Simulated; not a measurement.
# As2Mn2V, PBE: a self-consistent calculation at fixed positions

Program: an electronic-structure code (development build), plane waves with its own PAW datasets. The cell is a known structure type with other elements put in, at an estimated volume. It was generated, and needn't be a real material.

## Input

Lengths are in Å, energies in eV and positions fractional. Keys for the starting density, mixing and convergence are left out.

```yaml
crystal:
  lattice:
    - [2.053099, 3.556068, 0.0]
    - [-2.053099, 3.556068, 0.0]
    - [0.0, 0.0, 6.766578]
  atoms:
    - { symbol: As, position: [0.3333, 0.3334, 0.26] }
    - { symbol: As, position: [0.6667, 0.6666, 0.74] }
    - { symbol: Mn, position: [0.3333, 0.3334, 0.62] }
    - { symbol: Mn, position: [0.6667, 0.6666, 0.38] }
    - { symbol: V, position: [0.0, 0.0, 0.0] }
kpoints:
  mp_grid: { grid: [5, 5, 3], shift: [0.0, 0.0, 0.5] }
magnetization:
  spin_polarized: false
scf:
  occupations: { method: fermi_dirac }
  lower_state_search: "off"
hamiltonian:
  pseudopotentials: { kind: paw }
  xc: pbe
basis:
  ecutwfc: 420
```

## Result

- Free energy: -20419.8349 eV per cell, -4083.9670 eV per atom (its zero depends on the PAW datasets)
- Energy extrapolated to zero smearing: -20419.6169 eV per cell
- Valence electrons: 73
- k-points at the start of the run: 24
- Spin: not polarised

Electrons near each atom are the smooth valence density's integral over a sphere (radii in Å: As 1.40, Mn 1.40, V 1.40). The spheres may overlap, only waves up to 11 Å⁻¹ are summed, and the values aren't ionic charges.

| Atom | Electrons |
|---|---|
| As 1 | 14.19 |
| As 2 | 14.19 |
| Mn 3 | 14.43 |
| Mn 4 | 14.43 |
| V 5 | 11.54 |

Long-wave Fourier components of the smooth valence density, as its integral over the cell times exp(-iG·r), in electrons:

| h k l | d, Å | Re | Im |
|---|---|---|---|
| 0 0 1 | 6.767 | -10.2 | 0.00 |
| 0 1 0 | 3.556 | -13.3 | 0.00 |
| 1 0 0 | 3.556 | -13.3 | 0.00 |
| 1 1 0 | 3.556 | -13.3 | 0.00 |
| 0 0 2 | 3.383 | -11.0 | 0.00 |
| 0 1 1 | 3.148 | 11.7 | 0.00 |
| 0 1 -1 | 3.148 | 22.2 | 0.00 |
| 1 0 1 | 3.148 | 11.7 | 0.00 |
| 1 0 -1 | 3.148 | 22.2 | 0.00 |
| 1 1 1 | 3.148 | 22.2 | 0.00 |
| 1 1 -1 | 3.148 | 11.7 | 0.00 |
| 0 1 2 | 2.451 | 1.37 | 0.00 |
| 0 1 -2 | 2.451 | 28.6 | 0.00 |
| 1 0 2 | 2.451 | 1.36 | 0.00 |

This state isn't known to be the ground state.
